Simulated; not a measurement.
# Cr2Zn2, PBE: a self-consistent calculation at fixed positions

Program: an electronic-structure code (development build), plane waves with its own PAW datasets. The cell is a known structure type with other elements put in, then strained and with its atoms displaced. It was generated, and needn't be a real material.

## Input

Lengths are in Å, energies in eV and positions fractional. Keys for the starting density, mixing and convergence are left out.

```yaml
crystal:
  lattice:
    - [0.060942, 3.19353, 3.056391]
    - [3.156186, 0.004583, 3.112751]
    - [3.114424, 3.208129, 0.046344]
  atoms:
    - { symbol: Cr, position: [0.961209, 0.979584, 0.035709] }
    - { symbol: Cr, position: [0.246414, 0.242091, 0.235754] }
    - { symbol: Zn, position: [0.525116, 0.486167, 0.505724] }
    - { symbol: Zn, position: [0.758684, 0.756496, 0.710556] }
kpoints:
  mp_grid: { grid: [5, 5, 5], shift: [0.5, 0.0, 0.5] }
magnetization:
  spin_polarized: false
scf:
  occupations: { method: fermi_dirac }
  lower_state_search: "off"
hamiltonian:
  pseudopotentials: { kind: paw }
  xc: pbe
basis:
  ecutwfc: 420
```

## Result

- Free energy: -13391.4128 eV per cell, -3347.8532 eV per atom (its zero depends on the PAW datasets)
- Energy extrapolated to zero smearing: -13391.3451 eV per cell
- Valence electrons: 52
- k-points at the start of the run: 63
- Spin: not polarised

Electrons near each atom are the smooth valence density's integral over a sphere (radii in Å: Cr 1.40, Zn 1.40). The spheres may overlap, only waves up to 11 Å⁻¹ are summed, and the values aren't ionic charges.

| Atom | Electrons |
|---|---|
| Cr 1 | 13.25 |
| Cr 2 | 13.24 |
| Zn 3 | 11.37 |
| Zn 4 | 11.38 |

Long-wave Fourier components of the smooth valence density, as its integral over the cell times exp(-iG·r), in electrons:

| h k l | d, Å | Re | Im |
|---|---|---|---|
| 1 1 1 | 3.647 | 0.87 | 3.74 |
| 0 1 0 | 3.640 | 2.07 | -0.67 |
| 0 0 1 | 3.572 | -0.39 | -3.46 |
| 1 0 0 | 3.550 | 1.73 | 2.78 |
| 1 0 1 | 3.199 | 0.07 | -4.30 |
| 0 1 1 | 3.103 | 0.23 | -3.62 |
| 1 1 0 | 3.060 | -0.62 | 3.02 |
| 1 1 2 | 2.234 | 27.7 | 2.98 |
| 1 -1 0 | 2.220 | 28.1 | -1.12 |
| 1 2 1 | 2.216 | 27.9 | 4.15 |
| 0 1 -1 | 2.215 | 27.5 | 1.11 |
| 2 1 1 | 2.207 | 27.3 | 2.97 |
| 1 0 -1 | 2.144 | 26.4 | -0.10 |
| 2 1 2 | 1.923 | -0.07 | 2.61 |

This state isn't known to be the ground state.
